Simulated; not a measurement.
# N2Ag2O3C2, r2SCAN: a self-consistent calculation at fixed positions

Program: an electronic-structure code (development build), plane waves with its own PAW datasets. The cell is a crystal's, with a point defect. It was generated, and needn't be a real material.

## Input

Lengths are in Å, energies in eV and positions fractional. Keys for the starting density, mixing and convergence are left out.

```yaml
crystal:
  lattice:
    - [5.654705, 0.017939, -0.006675]
    - [0.020885, 6.593997, 0.009367]
    - [-0.004166, 0.005022, 3.520085]
  atoms:
    - { symbol: "N", position: [0.812149, 0.241315, 0.227423] }
    - { symbol: "N", position: [0.208803, 0.737974, 0.762262] }
    - { symbol: Ag, position: [0.999956, 0.016748, 0.984739] }
    - { symbol: Ag, position: [0.007903, 0.492658, 0.002895] }
    - { symbol: O, position: [0.359799, 0.259316, 0.460295] }
    - { symbol: O, position: [0.614832, 0.727409, 0.56062] }
    - { symbol: C, position: [0.561822, 0.269755, 0.326379] }
    - { symbol: C, position: [0.408072, 0.765955, 0.615889] }
    - { symbol: O, position: [0.459999, 0.997227, 0.073727] }
kpoints:
  mp_grid: { grid: [3, 3, 5], shift: [0.0, 0.0, 0.0] }
magnetization:
  spin_polarized: false
scf:
  occupations: { method: fermi_dirac }
  lower_state_search: "off"
hamiltonian:
  pseudopotentials: { kind: paw }
  xc: r2scan
basis:
  ecutwfc: 500
```

## Result

- Free energy: -18174.6999 eV per cell, -2019.4111 eV per atom (its zero depends on the PAW datasets)
- Energy extrapolated to zero smearing: -18174.6052 eV per cell
- Valence electrons: 74
- k-points at the start of the run: 23
- Spin: not polarised

Electrons near each atom are the smooth valence density's integral over a sphere (radii in Å: N 1.02, Ag 1.40, O 0.95, C 1.06). The spheres may overlap, only waves up to 11 Å⁻¹ are summed, and the values aren't ionic charges.

| Atom | Electrons |
|---|---|
| N 1 | 4.89 |
| N 2 | 5.21 |
| Ag 3 | 17.94 |
| Ag 4 | 17.94 |
| O 5 | 5.85 |
| O 6 | 5.94 |
| C 7 | 4.54 |
| C 8 | 5.24 |
| O 9 | 5.32 |

Long-wave Fourier components of the smooth valence density, as its integral over the cell times exp(-iG·r), in electrons:

| h k l | d, Å | Re | Im |
|---|---|---|---|
| 0 1 0 | 6.594 | 4.32 | -2.46 |
| 1 0 0 | 5.655 | 17.4 | -3.51 |
| 1 1 0 | 4.306 | -1.32 | -3.87 |
| 1 -1 0 | 4.279 | -7.30 | 2.75 |
| 0 0 1 | 3.520 | 20.9 | -0.85 |
| 0 2 0 | 3.297 | 10.5 | -2.13 |
| 0 1 1 | 3.109 | -7.99 | -3.36 |
| 0 1 -1 | 3.102 | 17.3 | -1.77 |
| 1 0 -1 | 2.991 | 24.1 | -2.78 |
| 1 0 1 | 2.985 | 34.7 | 2.03 |
| 1 2 0 | 2.856 | 28.1 | -2.59 |
| 1 -2 0 | 2.840 | 25.7 | 1.30 |
| 2 0 0 | 2.827 | 24.5 | 1.82 |
| 1 1 1 | 2.725 | 2.91 | 1.61 |

This state isn't known to be the ground state.
